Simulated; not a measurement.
# Sn2S6, r2SCAN: a self-consistent calculation at fixed positions

Program: an electronic-structure code (development build), plane waves with its own PAW datasets. The cell is a known structure type with other elements put in, then strained and with its atoms displaced. It was generated, and needn't be a real material.

## Input

Lengths are in Å, energies in eV and positions fractional. Keys for the starting density, mixing and convergence are left out.

```yaml
crystal:
  lattice:
    - [6.566962, -0.052543, -0.102921]
    - [-3.328984, 5.31283, -0.052273]
    - [-3.391067, 1.680899, 5.645977]
  atoms:
    - { symbol: Sn, position: [0.02106, 0.990166, 0.006199] }
    - { symbol: Sn, position: [0.495229, 0.510491, 0.526792] }
    - { symbol: S, position: [0.893635, 0.762364, 0.736264] }
    - { symbol: S, position: [0.267681, 0.401105, 0.73481] }
    - { symbol: S, position: [0.613697, 0.115347, 0.74738] }
    - { symbol: S, position: [0.08707, 0.258161, 0.222136] }
    - { symbol: S, position: [0.74607, 0.626451, 0.238447] }
    - { symbol: S, position: [0.395122, 0.893595, 0.229334] }
kpoints:
  mp_grid: { grid: [4, 4, 3], shift: [0.5, 0.0, 0.5] }
magnetization:
  spin_polarized: false
scf:
  occupations: { method: fermi_dirac }
  lower_state_search: "off"
hamiltonian:
  pseudopotentials: { kind: paw }
  xc: r2scan
total_charge: 1
basis:
  ecutwfc: 500
```

## Result

- Free energy: -17512.6476 eV per cell, -2189.0810 eV per atom (its zero depends on the PAW datasets)
- Energy extrapolated to zero smearing: -17512.4587 eV per cell
- Valence electrons: 63
- k-points at the start of the run: 24
- Spin: not polarised

Electrons near each atom are the smooth valence density's integral over a sphere (radii in Å: Sn 1.40, S 1.32). The spheres may overlap, only waves up to 11 Å⁻¹ are summed, and the values aren't ionic charges.

| Atom | Electrons |
|---|---|
| Sn 1 | 12.34 |
| Sn 2 | 12.50 |
| S 3 | 5.29 |
| S 4 | 5.25 |
| S 5 | 4.98 |
| S 6 | 5.03 |
| S 7 | 4.97 |
| S 8 | 5.17 |

Long-wave Fourier components of the smooth valence density, as its integral over the cell times exp(-iG·r), in electrons:

| h k l | d, Å | Re | Im |
|---|---|---|---|
| 0 0 1 | 5.624 | 0.98 | 1.61 |
| 1 -1 -1 | 5.343 | -1.12 | -4.92 |
| 1 0 0 | 5.184 | -0.28 | -1.16 |
| 0 1 0 | 5.099 | 0.21 | 1.84 |
| 1 0 -1 | 4.731 | 22.7 | 1.31 |
| 1 -1 0 | 4.662 | 23.2 | -0.17 |
| 0 1 1 | 4.401 | 23.1 | -2.53 |
| 1 -1 -2 | 3.385 | 14.4 | 2.96 |
| 0 1 -1 | 3.361 | 16.0 | 1.78 |
| 2 -1 -1 | 3.282 | 7.20 | 0.67 |
| 1 0 1 | 3.279 | 15.8 | -3.16 |
| 1 -2 -1 | 3.126 | 8.48 | 0.91 |
| 1 1 0 | 3.081 | 9.43 | -0.33 |
| 1 0 -2 | 2.944 | 1.32 | -3.28 |

This state isn't known to be the ground state.
